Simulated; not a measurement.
# Ba2Ti2O6, r2SCAN: a self-consistent calculation at fixed positions

Program: an electronic-structure code (development build), plane waves with its own PAW datasets. The cell matches entry 9014230 of the Crystallography Open Database, at 0.973 times its volume per atom.

## Input

Lengths are in Å, energies in eV and positions fractional. Keys for the starting density, mixing and convergence are left out.

```yaml
crystal:
  lattice:
    - [3.97879972, 3.9677001, 0.0]
    - [3.95664011, -3.9677001, 0.0]
    - [0.01107981, 0.01105007, 3.96769019]
  atoms:
    - { symbol: Ba, position: [0.0, 0.0, 0.0] }
    - { symbol: Ba, position: [0.5, 0.5, 0.0] }
    - { symbol: Ti, position: [0.488, 0.0, 0.488] }
    - { symbol: Ti, position: [0.988, 0.5, 0.488] }
    - { symbol: O, position: [0.0116, 0.5, 0.0195] }
    - { symbol: O, position: [0.5116, 0.0, 0.0195] }
    - { symbol: O, position: [0.26555, 0.75395, 0.5116] }
    - { symbol: O, position: [0.76555, 0.25395, 0.5116] }
    - { symbol: O, position: [0.26555, 0.24605, 0.5116] }
    - { symbol: O, position: [0.76555, 0.74605, 0.5116] }
kpoints:
  mp_grid: { grid: [3, 3, 5], shift: [0.5, 0.0, 0.0] }
magnetization:
  spin_polarized: false
scf:
  occupations: { method: methfessel_paxton, width: 0.0191 }
hamiltonian:
  pseudopotentials: { kind: paw }
  xc: r2scan
basis:
  ecutwfc: 500
```

## Result

- Free energy: -20367.5741 eV per cell, -2036.7574 eV per atom (its zero depends on the PAW datasets)
- Energy extrapolated to zero smearing: -20367.5741 eV per cell
- Valence electrons: 80
- k-points at the start of the run: 16
- Spin: not polarised

Electrons near each atom are the smooth valence density's integral over a sphere (radii in Å: Ba 1.40, Ti 1.40, O 0.95). The spheres may overlap, only waves up to 11 Å⁻¹ are summed, and the values aren't ionic charges.

| Atom | Electrons |
|---|---|
| Ba 1 | 7.46 |
| Ba 2 | 7.46 |
| Ti 3 | 12.03 |
| Ti 4 | 12.03 |
| O 5 | 5.77 |
| O 6 | 5.77 |
| O 7 | 5.77 |
| O 8 | 5.77 |
| O 9 | 5.77 |
| O 10 | 5.77 |

Long-wave Fourier components of the smooth valence density, as its integral over the cell times exp(-iG·r), in electrons:

| h k l | d, Å | Re | Im |
|---|---|---|---|
| 0 0 1 | 3.968 | -17.0 | -1.09 |
| 1 1 0 | 3.968 | -17.0 | -1.09 |
| 1 -1 0 | 3.968 | -17.0 | -1.09 |
| 1 1 1 | 2.809 | 11.0 | 4.25 |
| 1 -1 1 | 2.809 | 11.0 | 4.25 |
| 2 0 0 | 2.809 | 11.0 | 4.25 |
| 1 1 -1 | 2.802 | 10.8 | 0.00 |
| 1 -1 -1 | 2.802 | 10.8 | 0.00 |
| 0 2 0 | 2.802 | 10.8 | 0.00 |
| 2 0 1 | 2.297 | 13.6 | -8.44 |
| 0 2 1 | 2.289 | 13.9 | -2.83 |
| 0 2 -1 | 2.289 | 13.9 | 2.83 |
| 2 0 -1 | 2.289 | 13.9 | -2.83 |
| 0 0 2 | 1.984 | 28.9 | -1.87 |

This state isn't known to be the ground state.
